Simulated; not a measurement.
# S4Ag4Tl4, PBEsol with spin-orbit coupling: a self-consistent calculation at fixed positions

Program: an electronic-structure code (development build), plane waves with its own PAW datasets. The cell is a known structure type with other elements put in, at an estimated volume. It was generated, and needn't be a real material.

## Input

Lengths are in Å, energies in eV and positions fractional. Keys for the starting density, mixing and convergence are left out.

```yaml
crystal:
  lattice:
    - [7.401623, 0.0, 0.0]
    - [0.0, 4.591609, 0.0]
    - [0.0, 0.0, 8.604006]
  atoms:
    - { symbol: S, position: [0.3179, 0.25, 0.1048] }
    - { symbol: S, position: [0.1821, 0.75, 0.6048] }
    - { symbol: S, position: [0.8179, 0.25, 0.3952] }
    - { symbol: S, position: [0.6821, 0.75, 0.8952] }
    - { symbol: Ag, position: [0.6706, 0.25, 0.0822] }
    - { symbol: Ag, position: [0.8294, 0.75, 0.5822] }
    - { symbol: Ag, position: [0.1706, 0.25, 0.4178] }
    - { symbol: Ag, position: [0.3294, 0.75, 0.9178] }
    - { symbol: Tl, position: [0.5005, 0.25, 0.6772] }
    - { symbol: Tl, position: [0.9995, 0.75, 0.1772] }
    - { symbol: Tl, position: [0.0005, 0.25, 0.8228] }
    - { symbol: Tl, position: [0.4995, 0.75, 0.3228] }
kpoints:
  mp_grid: { grid: [3, 4, 2], shift: [0.5, 0.0, 0.5] }
magnetization:
  noncollinear: true
  spin_orbit: true
scf:
  occupations: { method: fermi_dirac }
hamiltonian:
  pseudopotentials: { kind: paw_fr }
  xc: pbesol
basis:
  ecutwfc: 420
```

## Result

- Free energy: -78960.8645 eV per cell, -6580.0720 eV per atom (its zero depends on the PAW datasets)
- Energy extrapolated to zero smearing: -78960.8578 eV per cell
- Valence electrons: 152
- k-points at the start of the run: 6
- Spin: spinor wavefunctions, with every site's spin moment under 0.01 μB

Electrons near each atom are the smooth valence density's integral over a sphere (radii in Å: S 1.32, Ag 1.40, Tl 1.40). The spheres may overlap, only waves up to 11 Å⁻¹ are summed, and the values aren't ionic charges.

| Atom | Electrons |
|---|---|
| S 1 | 5.11 |
| S 2 | 5.11 |
| S 3 | 5.11 |
| S 4 | 5.11 |
| Ag 5 | 17.89 |
| Ag 6 | 17.89 |
| Ag 7 | 17.89 |
| Ag 8 | 17.89 |
| Tl 9 | 11.16 |
| Tl 10 | 11.16 |
| Tl 11 | 11.16 |
| Tl 12 | 11.16 |

Long-wave Fourier components of the smooth valence density, as its integral over the cell times exp(-iG·r), in electrons:

| h k l | d, Å | Re | Im |
|---|---|---|---|
| 1 0 1 | 5.611 | -15.4 | 0.00 |
| 1 0 -1 | 5.611 | -15.4 | 0.00 |
| 0 0 2 | 4.302 | 12.9 | 0.00 |
| 0 1 1 | 4.051 | -7.09 | 0.00 |
| 0 1 -1 | 4.051 | 7.09 | 0.00 |
| 1 0 2 | 3.719 | 31.0 | 0.00 |
| 1 0 -2 | 3.719 | -31.0 | 0.00 |
| 2 0 0 | 3.701 | -6.97 | 0.00 |
| 1 1 1 | 3.554 | 33.2 | 0.00 |
| 1 1 -1 | 3.554 | 33.2 | 0.00 |
| 1 -1 1 | 3.554 | -33.2 | 0.00 |
| 1 -1 -1 | 3.554 | -33.2 | 0.00 |
| 2 0 1 | 3.400 | -16.8 | 0.00 |
| 2 0 -1 | 3.400 | 16.8 | 0.00 |

This state isn't known to be the ground state.
